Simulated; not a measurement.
# Cr8Ta4, PBE: a self-consistent calculation at fixed positions

Program: an electronic-structure code (development build), plane waves with its own PAW datasets. The cell matches entry 1527318 of the Crystallography Open Database, at 1.035 times its volume per atom.

## Input

Lengths are in Å, energies in eV and positions fractional. Keys for the starting density, mixing and convergence are left out.

```yaml
crystal:
  lattice:
    - [4.98205, 0.0, 0.0]
    - [-2.491025, 4.314587, 0.0]
    - [0.0, 0.0, 8.155389]
  atoms:
    - { symbol: Cr, position: [0.833, 0.666, 0.25] }
    - { symbol: Cr, position: [0.167, 0.833, 0.75] }
    - { symbol: Cr, position: [0.334, 0.167, 0.25] }
    - { symbol: Cr, position: [0.167, 0.334, 0.75] }
    - { symbol: Cr, position: [0.833, 0.167, 0.25] }
    - { symbol: Cr, position: [0.666, 0.833, 0.75] }
    - { symbol: Ta, position: [0.3333, 0.6667, 0.063] }
    - { symbol: Ta, position: [0.6666, 0.3333, 0.563] }
    - { symbol: Ta, position: [0.3333, 0.6667, 0.437] }
    - { symbol: Ta, position: [0.6667, 0.3334, 0.937] }
    - { symbol: Cr, position: [0.0, 0.0, 0.0] }
    - { symbol: Cr, position: [0.0, 0.0, 0.5] }
kpoints:
  mp_grid: { grid: [4, 4, 3], shift: [0.0, 0.0, 0.5] }
magnetization:
  spin_polarized: false
scf:
  occupations: { method: fermi_dirac }
  lower_state_search: "off"
hamiltonian:
  pseudopotentials: { kind: paw }
  xc: pbe
basis:
  ecutwfc: 420
```

## Result

- Free energy: -66752.1514 eV per cell, -5562.6793 eV per atom (its zero depends on the PAW datasets)
- Energy extrapolated to zero smearing: -66751.9470 eV per cell
- Valence electrons: 164
- k-points at the start of the run: 17
- Spin: not polarised

Electrons near each atom are the smooth valence density's integral over a sphere (radii in Å: Cr 1.40, Ta 1.40). The spheres may overlap, only waves up to 11 Å⁻¹ are summed, and the values aren't ionic charges.

| Atom | Electrons |
|---|---|
| Cr 1 | 13.82 |
| Cr 2 | 13.82 |
| Cr 3 | 13.82 |
| Cr 4 | 13.82 |
| Cr 5 | 13.82 |
| Cr 6 | 13.82 |
| Ta 7 | 11.10 |
| Ta 8 | 11.10 |
| Ta 9 | 11.10 |
| Ta 10 | 11.10 |
| Cr 11 | 13.82 |
| Cr 12 | 13.82 |

Long-wave Fourier components of the smooth valence density, as its integral over the cell times exp(-iG·r), in electrons:

| h k l | d, Å | Re | Im |
|---|---|---|---|
| 0 1 0 | 4.315 | 15.7 | 0.00 |
| 1 0 0 | 4.315 | 15.7 | 0.00 |
| 1 -1 0 | 4.315 | 15.7 | -0.01 |
| 0 0 2 | 4.078 | -19.8 | 0.00 |
| 0 1 1 | 3.814 | -7.68 | 0.00 |
| 0 1 -1 | 3.814 | 7.67 | 0.00 |
| 1 0 1 | 3.814 | 7.68 | 0.00 |
| 1 0 -1 | 3.814 | -7.67 | 0.00 |
| 1 -1 1 | 3.814 | -7.68 | 0.00 |
| 1 -1 -1 | 3.814 | 7.68 | 0.00 |
| 0 1 2 | 2.964 | 0.43 | 0.00 |
| 0 1 -2 | 2.964 | 0.43 | 0.00 |
| 1 0 2 | 2.964 | 0.43 | 0.00 |
| 1 0 -2 | 2.964 | 0.43 | 0.00 |

This state isn't known to be the ground state.
